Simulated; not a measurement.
# Cl3, revPBE0: a self-consistent calculation at fixed positions

Program: an electronic-structure code (development build), plane waves with its own PAW datasets. The system is an isolated atom, molecule or cluster in a periodic box.

## Input

Lengths are in Å, energies in eV and positions fractional. Keys for the starting density, mixing and convergence are left out.

```yaml
crystal:
  lattice:
    - [14.695393, 0.0, 0.0]
    - [0.0, 14.695393, 0.0]
    - [0.0, 0.0, 14.695393]
  atoms:
    - { symbol: Cl, position: [0.5, 0.5, 0.5] }
    - { symbol: Cl, position: [0.618089931, 0.5, 0.581922589] }
    - { symbol: Cl, position: [0.381910069, 0.5, 0.581922589] }
kpoints:
  mp_grid: { grid: [1, 1, 1], shift: [0, 0, 0] }
magnetization:
  spin_polarized: false
scf:
  occupations: { method: fermi_dirac, width: 0.0409 }
hamiltonian:
  pseudopotentials: { kind: paw }
  xc: revpbe0
basis:
  ecutwfc: 420
```

## Result

- Free energy: -3244.8061 eV per cell, -1081.6020 eV per atom (its zero depends on the PAW datasets)
- Valence electrons: 21
- k-points at the start of the run: 1
- Spin: not polarised

Electrons near each atom are the smooth valence density's integral over a sphere (radii in Å: Cl 1.28). The spheres may overlap, only waves up to 11 Å⁻¹ are summed, and the values aren't ionic charges.

| Atom | Electrons |
|---|---|
| Cl 1 | 6.20 |
| Cl 2 | 6.14 |
| Cl 3 | 6.14 |

Long-wave Fourier components of the smooth valence density, as its integral over the cell times exp(-iG·r), in electrons:

| h k l | d, Å | Re | Im |
|---|---|---|---|
| 0 0 1 | 14.695 | -18.6 | 6.74 |
| 0 1 0 | 14.695 | -20.3 | 0.00 |
| 1 0 0 | 14.695 | -16.8 | 0.00 |
| 0 1 1 | 10.391 | 18.0 | -6.53 |
| 0 1 -1 | 10.391 | 18.0 | 6.53 |
| 1 0 1 | 10.391 | 15.0 | -4.85 |
| 1 0 -1 | 10.391 | 15.0 | 4.85 |
| 1 1 0 | 10.391 | 16.2 | 0.00 |
| 1 -1 0 | 10.391 | 16.2 | 0.00 |
| 1 1 1 | 8.484 | -14.5 | 4.69 |
| 1 1 -1 | 8.484 | -14.5 | -4.69 |
| 1 -1 1 | 8.484 | -14.5 | 4.69 |
| 1 -1 -1 | 8.484 | -14.5 | -4.69 |
| 0 0 2 | 7.348 | 12.5 | -10.7 |

This state isn't known to be the ground state.
